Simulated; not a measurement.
# Br3Ag, r2SCAN: a self-consistent calculation at fixed positions

Program: an electronic-structure code (development build), plane waves with its own PAW datasets. The cell is a known structure type with other elements put in, at an estimated volume. It was generated, and needn't be a real material.

## Input

Lengths are in Å, energies in eV and positions fractional. Keys for the starting density, mixing and convergence are left out.

```yaml
crystal:
  lattice:
    - [3.723316, 0.0, 0.0]
    - [-1.861658, 3.224488, 0.0]
    - [0.0, 0.0, 9.118107]
  atoms:
    - { symbol: Br, position: [0.0, 0.0, 0.0] }
    - { symbol: Br, position: [0.33333, 0.66667, 0.33333] }
    - { symbol: Br, position: [0.66667, 0.33333, 0.66667] }
    - { symbol: Ag, position: [0.0, 0.0, 0.5] }
kpoints:
  mp_grid: { grid: [6, 6, 2], shift: [0.0, 0.0, 0.0] }
magnetization:
  spin_polarized: false
scf:
  occupations: { method: fermi_dirac }
  lower_state_search: "off"
hamiltonian:
  pseudopotentials: { kind: paw }
  xc: r2scan
basis:
  ecutwfc: 500
```

## Result

- Free energy: -15982.3654 eV per cell, -3995.5913 eV per atom (its zero depends on the PAW datasets)
- Energy extrapolated to zero smearing: -15982.2568 eV per cell
- Valence electrons: 40
- k-points at the start of the run: 14
- Spin: not polarised

Electrons near each atom are the smooth valence density's integral over a sphere (radii in Å: Br 1.40, Ag 1.40). The spheres may overlap, only waves up to 11 Å⁻¹ are summed, and the values aren't ionic charges.

| Atom | Electrons |
|---|---|
| Br 1 | 5.76 |
| Br 2 | 6.07 |
| Br 3 | 6.07 |
| Ag 4 | 18.08 |

Long-wave Fourier components of the smooth valence density, as its integral over the cell times exp(-iG·r), in electrons:

| h k l | d, Å | Re | Im |
|---|---|---|---|
| 0 0 1 | 9.118 | -17.9 | 0.00 |
| 0 0 2 | 4.559 | 15.7 | 0.00 |
| 1 0 0 | 3.224 | 13.2 | 0.00 |
| 0 1 0 | 3.224 | 13.2 | 0.00 |
| 1 -1 0 | 3.224 | 13.2 | 0.00 |
| 1 0 1 | 3.040 | -12.7 | 0.00 |
| 1 0 -1 | 3.040 | -4.08 | 0.00 |
| 1 -1 1 | 3.040 | -4.08 | 0.00 |
| 1 -1 -1 | 3.040 | -12.7 | 0.00 |
| 0 1 1 | 3.040 | -4.08 | 0.00 |
| 0 1 -1 | 3.040 | -12.7 | 0.00 |
| 0 0 3 | 3.039 | -4.14 | 0.00 |
| 0 1 2 | 2.633 | 11.3 | 0.00 |
| 0 1 -2 | 2.633 | 17.7 | 0.00 |

This state isn't known to be the ground state.
